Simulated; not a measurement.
# CaZr2B2, r2SCAN: a self-consistent calculation at fixed positions

Program: an electronic-structure code (development build), plane waves with its own PAW datasets. The cell is a known structure type with other elements put in, then strained and with its atoms displaced. It was generated, and needn't be a real material.

## Input

Lengths are in Å, energies in eV and positions fractional. Keys for the starting density, mixing and convergence are left out.

```yaml
crystal:
  lattice:
    - [0.069745, 4.001139, -0.152352]
    - [3.975158, 0.069745, 0.120081]
    - [1.883191, 2.212128, -4.966365]
  atoms:
    - { symbol: Ca, position: [0.065931, 0.971943, 0.015296] }
    - { symbol: Zr, position: [0.766706, 0.248212, 0.463146] }
    - { symbol: Zr, position: [0.218296, 0.744972, 0.526537] }
    - { symbol: B, position: [0.371931, 0.314119, 0.29469] }
    - { symbol: B, position: [0.618338, 0.631581, 0.723461] }
kpoints:
  mp_grid: { grid: [5, 5, 4], shift: [0.0, 0.0, 0.0] }
magnetization:
  spin_polarized: false
scf:
  occupations: { method: tetrahedron }
  lower_state_search: "off"
hamiltonian:
  pseudopotentials: { kind: paw }
  xc: r2scan
basis:
  ecutwfc: 500
```

## Result

- Free energy: -10521.7063 eV per cell, -2104.3413 eV per atom (its zero depends on the PAW datasets)
- Valence electrons: 40
- k-points at the start of the run: 51
- Spin: not polarised

Electrons near each atom are the smooth valence density's integral over a sphere (radii in Å: Ca 1.40, Zr 1.40, B 1.15). The spheres may overlap, only waves up to 11 Å⁻¹ are summed, and the values aren't ionic charges.

| Atom | Electrons |
|---|---|
| Ca 1 | 8.61 |
| Zr 2 | 10.75 |
| Zr 3 | 10.72 |
| B 4 | 3.07 |
| B 5 | 2.92 |

Long-wave Fourier components of the smooth valence density, as its integral over the cell times exp(-iG·r), in electrons:

| h k l | d, Å | Re | Im |
|---|---|---|---|
| 0 0 1 | 4.933 | -11.1 | -1.25 |
| 1 0 1 | 3.800 | 4.45 | -3.14 |
| 0 1 0 | 3.761 | 4.33 | 0.76 |
| 0 1 1 | 3.607 | 1.12 | 0.09 |
| 1 0 0 | 3.607 | 5.38 | -2.60 |
| 1 1 1 | 2.869 | -3.42 | -2.52 |
| 1 -1 0 | 2.762 | -3.87 | -3.53 |
| 1 0 2 | 2.637 | 3.97 | -3.29 |
| 0 1 -1 | 2.611 | 8.98 | 1.83 |
| 1 -1 1 | 2.513 | 12.1 | -2.31 |
| 1 1 2 | 2.492 | 12.7 | -0.84 |
| 1 1 0 | 2.469 | 13.1 | -0.55 |
| 0 0 2 | 2.466 | 11.4 | -0.05 |
| 0 1 2 | 2.460 | 9.88 | 0.36 |

This state isn't known to be the ground state.
